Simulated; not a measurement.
# Se16Hg4In8, a composed functional: a self-consistent calculation at fixed positions

Program: an electronic-structure code (development build), plane waves with its own PAW datasets. The cell is strained, with displaced atoms. It was generated, and needn't be a real material.

## Input

Lengths are in Å, energies in eV and positions fractional. Keys for the starting density, mixing and convergence are left out.

```yaml
crystal:
  lattice:
    - [-2.877783, 2.866678, 5.867245]
    - [8.634851, 2.897683, 5.852833]
    - [2.908789, 8.631096, -5.867273]
  atoms:
    - { symbol: Se, position: [0.093152, 0.215386, 0.055143] }
    - { symbol: Se, position: [0.646865, 0.699157, 0.044854] }
    - { symbol: Se, position: [0.644707, 0.215129, 0.544003] }
    - { symbol: Se, position: [0.099119, 0.702052, 0.573851] }
    - { symbol: Se, position: [0.118328, 0.026398, 0.451187] }
    - { symbol: Se, position: [0.604621, 0.550511, 0.416543] }
    - { symbol: Se, position: [0.575207, 0.072191, 0.906192] }
    - { symbol: Se, position: [0.124901, 0.543676, 0.935543] }
    - { symbol: Se, position: [0.645426, 0.441773, 0.799806] }
    - { symbol: Se, position: [0.159317, 0.93372, 0.826635] }
    - { symbol: Se, position: [0.154479, 0.430747, 0.303326] }
    - { symbol: Se, position: [0.658327, 0.922847, 0.348078] }
    - { symbol: Se, position: [0.163634, 0.295107, 0.712041] }
    - { symbol: Se, position: [0.615642, 0.81679, 0.693309] }
    - { symbol: Se, position: [0.603607, 0.295525, 0.20397] }
    - { symbol: Se, position: [0.113069, 0.80116, 0.196006] }
    - { symbol: Hg, position: [0.00082, 0.000918, 0.992865] }
    - { symbol: Hg, position: [0.494699, 0.463237, 0.010244] }
    - { symbol: Hg, position: [0.527448, 0.982832, 0.511727] }
    - { symbol: Hg, position: [0.998328, 0.51095, 0.482207] }
    - { symbol: In, position: [0.062724, 0.107029, 0.631043] }
    - { symbol: In, position: [0.507581, 0.604583, 0.635293] }
    - { symbol: In, position: [0.504718, 0.120693, 0.114625] }
    - { symbol: In, position: [0.985576, 0.643865, 0.125847] }
    - { symbol: In, position: [0.045461, 0.238888, 0.244096] }
    - { symbol: In, position: [0.512312, 0.744355, 0.250094] }
    - { symbol: In, position: [0.516762, 0.252768, 0.74622] }
    - { symbol: In, position: [0.980492, 0.745119, 0.741792] }
kpoints:
  mp_grid: { grid: [3, 2, 2], shift: [0.0, 0.5, 0.5] }
magnetization:
  spin_polarized: false
scf:
  occupations: { method: cold, width: 0.0343 }
  lower_state_search: "off"
hamiltonian:
  pseudopotentials: { kind: paw }
  xc: { exchange: r2scan, correlation: pbe }
basis:
  ecutwfc: 500
```

## Result

- Free energy: -187847.2335 eV per cell, -6708.8298 eV per atom (its zero depends on the PAW datasets)
- Energy extrapolated to zero smearing: -187847.2335 eV per cell
- Valence electrons: 440
- k-points at the start of the run: 6
- Spin: not polarised

Electrons near each atom are the smooth valence density's integral over a sphere (radii in Å: Se 1.40, Hg 1.40, In 1.40). The spheres may overlap, only waves up to 11 Å⁻¹ are summed, and the values aren't ionic charges.

| Atom | Electrons |
|---|---|
| Se 1 | 15.31 |
| Se 2 | 15.20 |
| Se 3 | 14.98 |
| Se 4 | 15.30 |
| Se 5 | 15.15 |
| Se 6 | 15.13 |
| Se 7 | 15.24 |
| Se 8 | 15.14 |
| Se 9 | 15.38 |
| Se 10 | 15.18 |
| Se 11 | 15.14 |
| Se 12 | 15.21 |
| Se 13 | 15.20 |
| Se 14 | 15.31 |
| Se 15 | 15.19 |
| Se 16 | 15.27 |
| Hg 17 | 18.59 |
| Hg 18 | 18.65 |
| Hg 19 | 18.85 |
| Hg 20 | 18.56 |
| In 21 | 11.63 |
| In 22 | 11.60 |
| In 23 | 11.42 |
| In 24 | 11.81 |
| In 25 | 11.61 |
| In 26 | 11.46 |
| In 27 | 11.75 |
| In 28 | 11.68 |

Long-wave Fourier components of the smooth valence density, as the integral over the cell of the density times exp(-iG·r), in electrons:

| h k l | d, Å | Re | Im |
|---|---|---|---|
| 0 1 0 | 10.324 | 0.14 | -0.62 |
| 0 0 1 | 10.324 | -0.95 | 5.51 |
| 0 1 1 | 8.157 | -3.21 | -1.93 |
| 1 0 0 | 6.678 | -2.89 | -1.68 |
| 0 1 -1 | 6.667 | -6.17 | -20.1 |
| 1 0 -1 | 6.475 | 1.57 | -2.36 |
| 1 1 0 | 6.465 | -7.56 | 11.3 |
| 1 1 -1 | 5.864 | 36.2 | 1.00 |
| 1 -1 -1 | 5.173 | 12.1 | -28.2 |
| 0 2 0 | 5.162 | 15.9 | -17.9 |
| 1 1 1 | 5.162 | 22.9 | 25.8 |
| 0 0 2 | 5.162 | 19.7 | -25.1 |
| 0 2 1 | 5.036 | -7.71 | 4.03 |
| 0 1 2 | 5.035 | 10.7 | 2.79 |

This state isn't known to be the ground state.
